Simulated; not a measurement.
# Br2O2Tb2, HSE06: a self-consistent calculation at fixed positions

Program: an electronic-structure code (development build), plane waves with its own PAW datasets. The cell is a known structure type with other elements put in, at an estimated volume. It was generated, and needn't be a real material.

## Input

Lengths are in Å, energies in eV and positions fractional. Keys for the starting density, mixing and convergence are left out.

```yaml
crystal:
  lattice:
    - [3.900451, 0.0, 0.0]
    - [0.0, 3.900451, 0.0]
    - [0.0, 0.0, 7.814743]
  atoms:
    - { symbol: Br, position: [0.5, 0.0, 0.655] }
    - { symbol: Br, position: [0.0, 0.5, 0.345] }
    - { symbol: O, position: [0.0, 0.0, 0.0] }
    - { symbol: O, position: [0.5, 0.5, 0.0] }
    - { symbol: Tb, position: [0.5, 0.0, 0.1464] }
    - { symbol: Tb, position: [0.0, 0.5, 0.8536] }
kpoints:
  mp_grid: { grid: [3, 3, 1], shift: [0, 0, 0] }
magnetization:
  spin_polarized: false
scf:
  occupations: { method: methfessel_paxton, width: 0.0262 }
hamiltonian:
  pseudopotentials: { kind: paw }
  xc: hse06
basis:
  ecutwfc: 420
```

## Result

The hybrid ran on the mesh above. Its free energy and density were then corrected to a 5×5×3 mesh, by adding the change that a PBE run showed between the two meshes.

- Free energy: -26594.4816 eV per cell, -4432.4136 eV per atom (its zero depends on the PAW datasets)
- Valence electrons: 64
- Spin: not polarised

Electrons near each atom are the smooth valence density's integral over a sphere (radii in Å: Br 1.40, O 0.95, Tb 1.40). The spheres may overlap, only waves up to 11 Å⁻¹ are summed, and the values aren't ionic charges.

| Atom | Electrons |
|---|---|
| Br 1 | 6.16 |
| Br 2 | 6.16 |
| O 3 | 5.79 |
| O 4 | 5.79 |
| Tb 5 | 16.77 |
| Tb 6 | 16.77 |

Long-wave Fourier components of the smooth valence density, as its integral over the cell times exp(-iG·r), in electrons:

| h k l | d, Å | Re | Im |
|---|---|---|---|
| 0 0 1 | 7.815 | 25.6 | 0.00 |
| 0 0 2 | 3.907 | 0.21 | 0.00 |
| 0 1 1 | 3.490 | 0.02 | -14.1 |
| 0 1 -1 | 3.490 | -0.02 | 14.1 |
| 1 0 1 | 3.490 | -0.02 | 14.1 |
| 1 0 -1 | 3.490 | 0.02 | -14.1 |
| 0 1 2 | 2.760 | 0.02 | -25.4 |
| 0 1 -2 | 2.760 | -0.02 | 25.4 |
| 1 0 2 | 2.760 | -0.02 | 25.4 |
| 1 0 -2 | 2.760 | 0.02 | -25.4 |
| 1 1 0 | 2.758 | -17.6 | -0.06 |
| 1 -1 0 | 2.758 | -17.6 | 0.00 |
| 0 0 3 | 2.605 | -6.81 | 0.00 |
| 1 1 1 | 2.601 | -1.79 | -0.03 |

A later search on this cell and these settings reached a lower state, so the state above isn't the ground state.
